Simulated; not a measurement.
# AgNMn3, PBE +U: a self-consistent calculation at fixed positions

Program: an electronic-structure code (development build), plane waves with its own PAW datasets. The cell is a slab in vacuum. It was generated, and needn't be a real material.

## Input

Lengths are in Å, energies in eV and positions fractional. Keys for the starting density, mixing and convergence are left out.

```yaml
crystal:
  lattice:
    - [3.890287, 0.0, 0.0]
    - [0.010118, -3.880712, 0.0]
    - [0.0, 0.0, 12.375709]
  atoms:
    - { symbol: Ag, position: [0.021163, 0.994206, 0.088716] }
    - { symbol: "N", position: [0.542691, 0.452471, 0.241712] }
    - { symbol: Mn, position: [0.517199, 0.997787, 0.239503], spin: 4.5 }
    - { symbol: Mn, position: [0.024165, 0.494625, 0.239381], spin: 4.5 }
    - { symbol: Mn, position: [0.487861, 0.497438, 0.063847], spin: 4.5 }
kpoints:
  mp_grid: { grid: [5, 5, 1], shift: [0.5, 0.5, 0.0] }
magnetization:
  spin_polarized: true
scf:
  occupations: { method: fermi_dirac, width: 0.011 }
hamiltonian:
  pseudopotentials: { kind: paw }
  xc: pbe
  hubbard:
    projectors: all-electron-ortho-atomic
    sites: [{ species: Mn, l: d, u_eff: 6.39 }]
basis:
  ecutwfc: 420
```

## Result

- Free energy: -19662.2898 eV per cell, -3932.4580 eV per atom (its zero depends on the PAW datasets)
- Energy extrapolated to zero smearing: -19662.2891 eV per cell
- Valence electrons: 69
- k-points at the start of the run: 13
- Spin: collinear
- Total spin moment of the cell: about 5.3 μB

Electrons near each atom are the smooth valence density's integral over a sphere (radii in Å: Ag 1.40, N 1.02, Mn 1.40). The spheres may overlap, only waves up to 11 Å⁻¹ are summed, and the values aren't ionic charges. The spin moments are the program's own, from other spheres that don't overlap.

| Atom | Electrons | Spin moment, μB |
|---|---|---|
| Ag 1 | 18.27 | 0.05 |
| N 2 | 5.17 | 0.01 |
| Mn 3 | 14.84 | -3.34 |
| Mn 4 | 14.67 | 3.57 |
| Mn 5 | 13.94 | 4.24 |

Long-wave Fourier components of the smooth valence density, as its integral over the cell times exp(-iG·r), in electrons:

| h k l | d, Å | Re | Im |
|---|---|---|---|
| 0 0 1 | 12.376 | 31.3 | -49.4 |
| 0 0 2 | 6.188 | -14.5 | -29.1 |
| 0 0 3 | 4.125 | -2.76 | 1.54 |
| 1 0 0 | 3.890 | -1.03 | -2.28 |
| 0 1 0 | 3.881 | -0.81 | -1.10 |
| 1 0 1 | 3.711 | 0.65 | -1.58 |
| 1 0 -1 | 3.711 | 2.24 | -3.27 |
| 0 1 1 | 3.703 | 0.30 | 0.88 |
| 0 1 -1 | 3.703 | 2.72 | -0.45 |
| 1 0 2 | 3.293 | -0.17 | -5.73 |
| 1 0 -2 | 3.293 | 4.21 | 1.97 |
| 0 1 2 | 3.288 | 2.13 | -2.49 |
| 0 1 -2 | 3.288 | 1.73 | 5.32 |
| 0 0 4 | 3.094 | 15.5 | -14.3 |

This state isn't known to be the ground state.
